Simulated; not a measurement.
# As2S2Zr2, PBE: a self-consistent calculation at fixed positions

Program: an electronic-structure code (development build), plane waves with its own PAW datasets. The cell is a known structure type with other elements put in, then strained and with its atoms displaced. It was generated, and needn't be a real material.

## Input

Lengths are in Å, energies in eV and positions fractional. Keys for the starting density, mixing and convergence are left out.

```yaml
crystal:
  lattice:
    - [4.291256, 0.035389, -0.051458]
    - [0.035389, 4.263428, 0.084421]
    - [-0.08536, 0.140041, 7.01474]
  atoms:
    - { symbol: As, position: [0.974652, 0.49253, 0.774979] }
    - { symbol: As, position: [0.499682, 0.997723, 0.241363] }
    - { symbol: S, position: [0.026677, 0.495559, 0.343172] }
    - { symbol: S, position: [0.525858, 0.989978, 0.663541] }
    - { symbol: Zr, position: [0.984477, 0.993106, 0.98217] }
    - { symbol: Zr, position: [0.484208, 0.485423, 0.999444] }
kpoints:
  mp_grid: { grid: [4, 4, 3], shift: [0.5, 0.0, 0.5] }
magnetization:
  spin_polarized: false
scf:
  occupations: { method: fermi_dirac }
  lower_state_search: "off"
hamiltonian:
  pseudopotentials: { kind: paw }
  xc: pbe
basis:
  ecutwfc: 420
```

## Result

- Free energy: -19884.3233 eV per cell, -3314.0539 eV per atom (its zero depends on the PAW datasets)
- Energy extrapolated to zero smearing: -19884.2135 eV per cell
- Valence electrons: 66
- k-points at the start of the run: 24
- Spin: not polarised

Electrons near each atom are the smooth valence density's integral over a sphere (radii in Å: As 1.40, S 1.32, Zr 1.40). The spheres may overlap, only waves up to 11 Å⁻¹ are summed, and the values aren't ionic charges.

| Atom | Electrons |
|---|---|
| As 1 | 14.28 |
| As 2 | 14.05 |
| S 3 | 4.97 |
| S 4 | 5.04 |
| Zr 5 | 10.22 |
| Zr 6 | 10.20 |

Long-wave Fourier components of the smooth valence density, as its integral over the cell times exp(-iG·r), in electrons:

| h k l | d, Å | Re | Im |
|---|---|---|---|
| 0 0 1 | 7.009 | 17.9 | 1.19 |
| 1 0 0 | 4.290 | -0.13 | 1.86 |
| 0 1 0 | 4.260 | 0.01 | -0.68 |
| 0 1 1 | 3.707 | -0.70 | -16.4 |
| 1 0 -1 | 3.700 | 3.82 | -17.1 |
| 1 0 1 | 3.619 | -1.78 | 17.6 |
| 0 1 -1 | 3.578 | -1.44 | 15.2 |
| 0 0 2 | 3.505 | -10.3 | 3.97 |
| 1 1 0 | 3.049 | -13.5 | 0.39 |
| 1 -1 0 | 2.997 | -13.4 | 0.47 |
| 1 1 1 | 2.808 | 12.7 | 2.05 |
| 1 -1 -1 | 2.802 | 9.94 | -1.06 |
| 1 1 -1 | 2.785 | 9.00 | 0.31 |
| 0 1 2 | 2.761 | -0.43 | -6.93 |

This state isn't known to be the ground state.
